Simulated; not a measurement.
# Sb2Ho6Fe, PBE: a self-consistent calculation at fixed positions

Program: an electronic-structure code (development build), plane waves with its own PAW datasets. The cell is strained, with displaced atoms. It was generated, and needn't be a real material.

## Input

Lengths are in Å, energies in eV and positions fractional. Keys for the starting density, mixing and convergence are left out.

```yaml
crystal:
  lattice:
    - [8.030371, -0.014452, 0.014001]
    - [-4.027701, 6.941271, 0.045585]
    - [0.007169, 0.031092, 4.112452]
  atoms:
    - { symbol: Sb, position: [0.330531, 0.664794, 0.001348], spin: 0.0 }
    - { symbol: Sb, position: [0.677411, 0.338398, 0.014252], spin: 0.0 }
    - { symbol: Ho, position: [0.593141, 0.001517, 0.50205], spin: 4.0 }
    - { symbol: Ho, position: [0.40411, 0.4068, 0.5069], spin: -4.0 }
    - { symbol: Ho, position: [0.997613, 0.595323, 0.508884], spin: 4.0 }
    - { symbol: Fe, position: [0.991786, 0.994626, 0.513943], spin: -4.0 }
    - { symbol: Ho, position: [0.237778, 0.994626, 0.001086], spin: 4.0 }
    - { symbol: Ho, position: [0.755145, 0.756331, 0.994774], spin: -4.0 }
    - { symbol: Ho, position: [0.003209, 0.245486, 0.995187], spin: 4.0 }
kpoints:
  mp_grid: { grid: [3, 3, 5], shift: [0.0, 0.5, 0.0] }
magnetization:
  spin_polarized: true
scf:
  occupations: { method: fermi_dirac }
hamiltonian:
  pseudopotentials: { kind: paw }
  xc: pbe
basis:
  ecutwfc: 420
```

## Result

- Free energy: -85369.7899 eV per cell, -9485.5322 eV per atom (its zero depends on the PAW datasets)
- Energy extrapolated to zero smearing: -85369.4145 eV per cell
- Valence electrons: 172
- k-points at the start of the run: 23
- Spin: collinear
- Total spin moment of the cell: about 7.2 μB

Electrons near each atom are the smooth valence density's integral over a sphere (radii in Å: Sb 1.40, Ho 1.40, Fe 1.40). The spheres may overlap, only waves up to 11 Å⁻¹ are summed, and the values aren't ionic charges. The spin moments are the program's own, from other spheres that don't overlap.

| Atom | Electrons | Spin moment, μB |
|---|---|---|
| Sb 1 | 13.36 | 0.01 |
| Sb 2 | 13.36 | 0.01 |
| Ho 3 | 18.90 | 3.58 |
| Ho 4 | 18.90 | -3.44 |
| Ho 5 | 18.92 | 3.61 |
| Fe 6 | 15.59 | -1.44 |
| Ho 7 | 18.96 | 3.70 |
| Ho 8 | 18.98 | -3.57 |
| Ho 9 | 18.98 | 3.70 |

Long-wave Fourier components of the smooth valence density, as its integral over the cell times exp(-iG·r), in electrons:

| h k l | d, Å | Re | Im |
|---|---|---|---|
| 1 -1 0 | 6.960 | 9.41 | 0.34 |
| 1 0 0 | 6.938 | 11.2 | 0.77 |
| 0 1 0 | 6.933 | 8.88 | 1.31 |
| 0 0 1 | 4.112 | 8.85 | 2.80 |
| 2 -1 0 | 4.015 | 1.19 | -3.31 |
| 1 -2 0 | 4.012 | -1.17 | 1.12 |
| 1 1 0 | 4.000 | 0.45 | 2.25 |
| 0 1 1 | 3.561 | 1.95 | 0.72 |
| 1 0 1 | 3.554 | 4.98 | 1.41 |
| 1 -1 -1 | 3.547 | 4.08 | -1.68 |
| 1 -1 1 | 3.533 | 2.26 | 2.22 |
| 1 0 -1 | 3.521 | 4.25 | -2.89 |
| 0 1 -1 | 3.514 | 3.70 | -0.34 |
| 2 -2 0 | 3.480 | 14.2 | 2.02 |

This state isn't known to be the ground state. An open f shell has many self-consistent states, and a run often ends in a higher one.
